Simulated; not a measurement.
# Ge4Pd4, a composed functional: a self-consistent calculation at fixed positions

Program: an electronic-structure code (development build), plane waves with its own PAW datasets. The cell is a known structure type with other elements put in, at an estimated volume. It was generated, and needn't be a real material.

## Input

Lengths are in Å, energies in eV and positions fractional. Keys for the starting density, mixing and convergence are left out.

```yaml
crystal:
  lattice:
    - [5.81204446, 0.0, 0.0]
    - [0.0, 3.50845842, 0.0]
    - [0.0, 0.0, 6.3667302]
  atoms:
    - { symbol: Ge, position: [0.177, 0.25, 0.5722] }
    - { symbol: Ge, position: [0.323, 0.75, 0.0722] }
    - { symbol: Ge, position: [0.677, 0.25, 0.9278] }
    - { symbol: Ge, position: [0.823, 0.75, 0.4278] }
    - { symbol: Pd, position: [0.0043, 0.25, 0.1906] }
    - { symbol: Pd, position: [0.4957, 0.75, 0.6906] }
    - { symbol: Pd, position: [0.5043, 0.25, 0.3094] }
    - { symbol: Pd, position: [0.9957, 0.75, 0.8094] }
kpoints:
  mp_grid: { grid: [2, 3, 2], shift: [0, 0, 0] }
magnetization:
  spin_polarized: false
scf:
  occupations: { method: fermi_dirac, width: 0.0129 }
hamiltonian:
  pseudopotentials: { kind: paw }
  xc:
    exchange: pbe
    correlation: pbe
    exx: [{ coeff: 0.308, omega: 1.164 }, { coeff: 0.072 }]
basis:
  ecutwfc: 420
```

## Result

The hybrid ran on the mesh above. Its free energy and density were then corrected to a 3×5×3 mesh, by adding the change that a PBE run showed between the two meshes.

- Free energy: -45089.4442 eV per cell, -5636.1805 eV per atom (its zero depends on the PAW datasets)
- Valence electrons: 128
- k-points at the start of the run: 8
- Spin: not polarised

Electrons near each atom are the smooth valence density's integral over a sphere (radii in Å: Ge 1.40, Pd 1.40). The spheres may overlap, only waves up to 11 Å⁻¹ are summed, and the values aren't ionic charges.

| Atom | Electrons |
|---|---|
| Ge 1 | 12.99 |
| Ge 2 | 12.99 |
| Ge 3 | 12.99 |
| Ge 4 | 12.99 |
| Pd 5 | 17.54 |
| Pd 6 | 17.54 |
| Pd 7 | 17.54 |
| Pd 8 | 17.54 |

Long-wave Fourier components of the smooth valence density, as its integral over the cell times exp(-iG·r), in electrons:

| h k l | d, Å | Re | Im |
|---|---|---|---|
| 1 0 1 | 4.293 | 2.93 | 0.00 |
| 1 0 -1 | 4.293 | 2.93 | 0.00 |
| 0 0 2 | 3.183 | -11.4 | 0.00 |
| 0 1 1 | 3.073 | -27.1 | 0.00 |
| 0 1 -1 | 3.073 | 27.1 | 0.00 |
| 2 0 0 | 2.906 | 22.4 | 0.00 |
| 1 0 2 | 2.792 | -26.8 | 0.00 |
| 1 0 -2 | 2.792 | 26.8 | 0.00 |
| 1 1 1 | 2.716 | 28.8 | 0.00 |
| 1 1 -1 | 2.716 | 28.8 | 0.00 |
| 1 -1 1 | 2.716 | -28.8 | 0.00 |
| 1 -1 -1 | 2.716 | -28.8 | 0.00 |
| 2 0 1 | 2.644 | 10.4 | 0.00 |
| 2 0 -1 | 2.644 | -10.4 | 0.00 |

This state isn't known to be the ground state.
